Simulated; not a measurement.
# Hg2Bi2Ba2, PBE: a self-consistent calculation at fixed positions

Program: an electronic-structure code (development build), plane waves with its own PAW datasets. The cell is a known structure type with other elements put in, then strained and with its atoms displaced. It was generated, and needn't be a real material.

## Input

Lengths are in Å, energies in eV and positions fractional. Keys for the starting density, mixing and convergence are left out.

```yaml
crystal:
  lattice:
    - [5.074642, -0.103296, -0.080708]
    - [-2.626778, 4.447275, 0.062811]
    - [-0.161178, 0.051785, 10.12131]
  atoms:
    - { symbol: Hg, position: [0.299448, 0.61093, 0.758411] }
    - { symbol: Hg, position: [0.682894, 0.397085, 0.251604] }
    - { symbol: Bi, position: [0.335371, 0.622683, 0.252395] }
    - { symbol: Bi, position: [0.703612, 0.395841, 0.75214] }
    - { symbol: Ba, position: [0.953304, 0.996399, 0.974702] }
    - { symbol: Ba, position: [0.996811, 0.950494, 0.489362] }
kpoints:
  mp_grid: { grid: [4, 4, 2], shift: [0.5, 0.5, 0.5] }
magnetization:
  spin_polarized: false
scf:
  occupations: { method: fermi_dirac }
  lower_state_search: "off"
hamiltonian:
  pseudopotentials: { kind: paw }
  xc: pbe
basis:
  ecutwfc: 420
```

## Result

- Free energy: -64321.1510 eV per cell, -10720.1918 eV per atom (its zero depends on the PAW datasets)
- Energy extrapolated to zero smearing: -64321.0476 eV per cell
- Valence electrons: 90
- k-points at the start of the run: 16
- Spin: not polarised

Electrons near each atom are the smooth valence density's integral over a sphere (radii in Å: Hg 1.40, Bi 1.40, Ba 1.40). The spheres may overlap, only waves up to 11 Å⁻¹ are summed, and the values aren't ionic charges.

| Atom | Electrons |
|---|---|
| Hg 1 | 18.70 |
| Hg 2 | 18.69 |
| Bi 3 | 12.97 |
| Bi 4 | 13.00 |
| Ba 5 | 7.35 |
| Ba 6 | 7.34 |

Long-wave Fourier components of the smooth valence density, as its integral over the cell times exp(-iG·r), in electrons:

| h k l | d, Å | Re | Im |
|---|---|---|---|
| 0 0 1 | 10.117 | 0.71 | 0.81 |
| 0 0 2 | 5.059 | -44.3 | 5.69 |
| 1 -1 0 | 4.470 | -4.96 | -0.45 |
| 0 1 0 | 4.393 | -30.2 | 3.46 |
| 1 0 0 | 4.316 | -8.95 | 2.21 |
| 1 -1 -1 | 4.139 | 9.24 | 6.77 |
| 0 1 1 | 4.043 | -5.69 | -0.85 |
| 1 -1 1 | 4.040 | -9.84 | 0.39 |
| 0 1 -1 | 4.016 | 5.11 | -1.23 |
| 1 0 -1 | 4.002 | -9.77 | -3.58 |
| 1 0 1 | 3.938 | 8.94 | 4.94 |
| 1 -1 -2 | 3.405 | 22.6 | -0.75 |
| 0 0 3 | 3.372 | -2.07 | 1.22 |
| 0 1 2 | 3.332 | 41.0 | 0.12 |

This state isn't known to be the ground state.
